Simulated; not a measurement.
# Pr4Ag4S8, r2SCAN: a self-consistent calculation at fixed positions

Program: an electronic-structure code (development build), plane waves with its own PAW datasets. The cell is disordered. It was generated, and needn't be a real material.

## Input

Lengths are in Å, energies in eV and positions fractional. Keys for the starting density, mixing and convergence are left out.

```yaml
crystal:
  lattice:
    - [8.207571, -1.234925, -0.472818]
    - [-0.992804, 6.375495, 0.898105]
    - [-0.679092, -0.117962, 7.571471]
  atoms:
    - { symbol: Pr, position: [0.025392, 0.551463, 0.404613] }
    - { symbol: Pr, position: [0.801862, 0.196435, 0.922632] }
    - { symbol: Pr, position: [0.001686, 0.01247, 0.601485] }
    - { symbol: Pr, position: [0.604543, 0.236101, 0.472351] }
    - { symbol: Ag, position: [0.162304, 0.842707, 0.982445] }
    - { symbol: Ag, position: [0.374403, 0.774696, 0.648812] }
    - { symbol: Ag, position: [0.668151, 0.64933, 0.82271] }
    - { symbol: Ag, position: [0.169076, 0.285754, 0.162986] }
    - { symbol: S, position: [0.545817, 0.341905, 0.076175] }
    - { symbol: S, position: [0.483988, 0.950856, 0.10364] }
    - { symbol: S, position: [0.425125, 0.159043, 0.813806] }
    - { symbol: S, position: [0.318697, 0.384318, 0.542206] }
    - { symbol: S, position: [0.245831, 0.387537, 0.832265] }
    - { symbol: S, position: [0.870859, 0.792981, 0.106049] }
    - { symbol: S, position: [0.738133, 0.951052, 0.286616] }
    - { symbol: S, position: [0.283943, 0.960217, 0.303738] }
kpoints:
  mp_grid: { grid: [3, 3, 3], shift: [0.0, 0.0, 0.5] }
magnetization:
  spin_polarized: false
scf:
  occupations: { method: gaussian, width: 0.2068 }
  lower_state_search: standard
hamiltonian:
  pseudopotentials: { kind: paw }
  xc: r2scan
basis:
  ecutwfc: 500
```

## Result

- Free energy: -65454.0636 eV per cell, -4090.8790 eV per atom (its zero depends on the PAW datasets)
- Energy extrapolated to zero smearing: -65453.5461 eV per cell
- Valence electrons: 176
- k-points at the start of the run: 14
- Spin: not polarised

Electrons near each atom are the smooth valence density's integral over a sphere (radii in Å: Pr 1.40, Ag 1.40, S 1.32). The spheres may overlap, only waves up to 11 Å⁻¹ are summed, and the values aren't ionic charges.

| Atom | Electrons |
|---|---|
| Pr 1 | 10.37 |
| Pr 2 | 10.34 |
| Pr 3 | 10.35 |
| Pr 4 | 10.35 |
| Ag 5 | 17.99 |
| Ag 6 | 17.99 |
| Ag 7 | 17.98 |
| Ag 8 | 17.99 |
| S 9 | 5.31 |
| S 10 | 5.30 |
| S 11 | 5.33 |
| S 12 | 5.35 |
| S 13 | 5.26 |
| S 14 | 5.29 |
| S 15 | 5.32 |
| S 16 | 5.34 |

Long-wave Fourier components of the smooth valence density, as its integral over the cell times exp(-iG·r), in electrons:

| h k l | d, Å | Re | Im |
|---|---|---|---|
| 1 0 0 | 7.875 | -1.48 | -19.9 |
| 0 0 1 | 7.489 | 14.6 | 12.3 |
| 0 1 0 | 6.177 | 10.9 | 5.12 |
| 1 0 -1 | 5.743 | 15.2 | 20.3 |
| 1 -1 0 | 5.734 | 0.92 | -2.63 |
| 1 0 1 | 5.157 | -2.13 | -19.2 |
| 0 1 1 | 5.013 | -19.2 | -1.45 |
| 1 -1 -1 | 4.977 | 14.4 | -13.8 |
| 0 1 -1 | 4.551 | 28.7 | 4.39 |
| 1 1 0 | 4.293 | 5.63 | -8.11 |
| 1 -1 1 | 4.221 | 10.9 | -5.63 |
| 2 0 0 | 3.938 | -16.1 | -20.1 |
| 2 -1 0 | 3.867 | 11.3 | 11.9 |
| 0 0 2 | 3.744 | 6.69 | -6.10 |

This state isn't known to be the ground state.
